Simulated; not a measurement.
# Ti4O6, r2SCAN: a self-consistent calculation at fixed positions

Program: an electronic-structure code (development build), plane waves with its own PAW datasets. The cell is strained, with displaced atoms. It was generated, and needn't be a real material.

## Input

Lengths are in Å, energies in eV and positions fractional. Keys for the starting density, mixing and convergence are left out.

```yaml
crystal:
  lattice:
    - [5.55321157, -0.05540564, 0.03467928]
    - [2.99192606, 4.50412668, -0.02494899]
    - [3.04905509, 1.53216008, 4.42092736]
  atoms:
    - { symbol: Ti, position: [0.09585735, 0.09055156, 0.10599686] }
    - { symbol: Ti, position: [0.39644089, 0.39644862, 0.40102401] }
    - { symbol: Ti, position: [0.89214541, 0.90023109, 0.90535001] }
    - { symbol: Ti, position: [0.60365276, 0.59966542, 0.5957769] }
    - { symbol: O, position: [0.69771751, 0.80586876, 0.24826837] }
    - { symbol: O, position: [0.25228632, 0.69555098, 0.79940145] }
    - { symbol: O, position: [0.79645111, 0.25782206, 0.69836442] }
    - { symbol: O, position: [0.29671681, 0.20812099, 0.746119] }
    - { symbol: O, position: [0.75757523, 0.30480286, 0.18876517] }
    - { symbol: O, position: [0.20121606, 0.74669807, 0.29957881] }
kpoints:
  mp_grid: { grid: [4, 4, 4], shift: [0.0, 0.0, 0.0] }
magnetization:
  spin_polarized: false
scf:
  occupations: { method: tetrahedron }
hamiltonian:
  pseudopotentials: { kind: paw }
  xc: r2scan
total_charge: -1
basis:
  ecutwfc: 500
```

## Result

- Free energy: -13408.0318 eV per cell, -1340.8032 eV per atom (its zero depends on the PAW datasets)
- Valence electrons: 85
- k-points at the start of the run: 36
- Spin: not polarised

Electrons near each atom are the smooth valence density's integral over a sphere (radii in Å: Ti 1.40, O 0.95). The spheres may overlap, only waves up to 11 Å⁻¹ are summed, and the values aren't ionic charges.

| Atom | Electrons |
|---|---|
| Ti 1 | 15.18 |
| Ti 2 | 15.00 |
| Ti 3 | 14.87 |
| Ti 4 | 15.26 |
| O 5 | 6.31 |
| O 6 | 6.26 |
| O 7 | 6.35 |
| O 8 | 6.24 |
| O 9 | 6.31 |
| O 10 | 6.39 |

Long-wave Fourier components of the smooth valence density, as its integral over the cell times exp(-iG·r), in electrons:

| h k l | d, Å | Re | Im |
|---|---|---|---|
| 1 1 1 | 4.589 | 0.66 | -0.04 |
| 0 0 1 | 4.417 | 0.03 | -0.54 |
| 1 0 0 | 4.333 | 0.17 | 0.50 |
| 0 1 0 | 4.287 | -0.33 | 0.12 |
| 1 0 1 | 3.885 | 19.7 | 0.31 |
| 1 1 0 | 3.810 | 19.3 | 0.30 |
| 0 1 1 | 3.745 | 20.3 | -0.61 |
| 1 1 2 | 2.788 | -29.7 | -0.63 |
| 2 1 1 | 2.771 | -30.0 | -1.36 |
| 1 2 1 | 2.696 | -28.9 | -0.73 |
| 0 1 -1 | 2.672 | 17.7 | 1.30 |
| 1 0 -1 | 2.646 | 18.0 | 1.38 |
| 1 -1 0 | 2.613 | 17.5 | 0.44 |
| 2 1 2 | 2.404 | 0.16 | -0.04 |

This state isn't known to be the ground state.
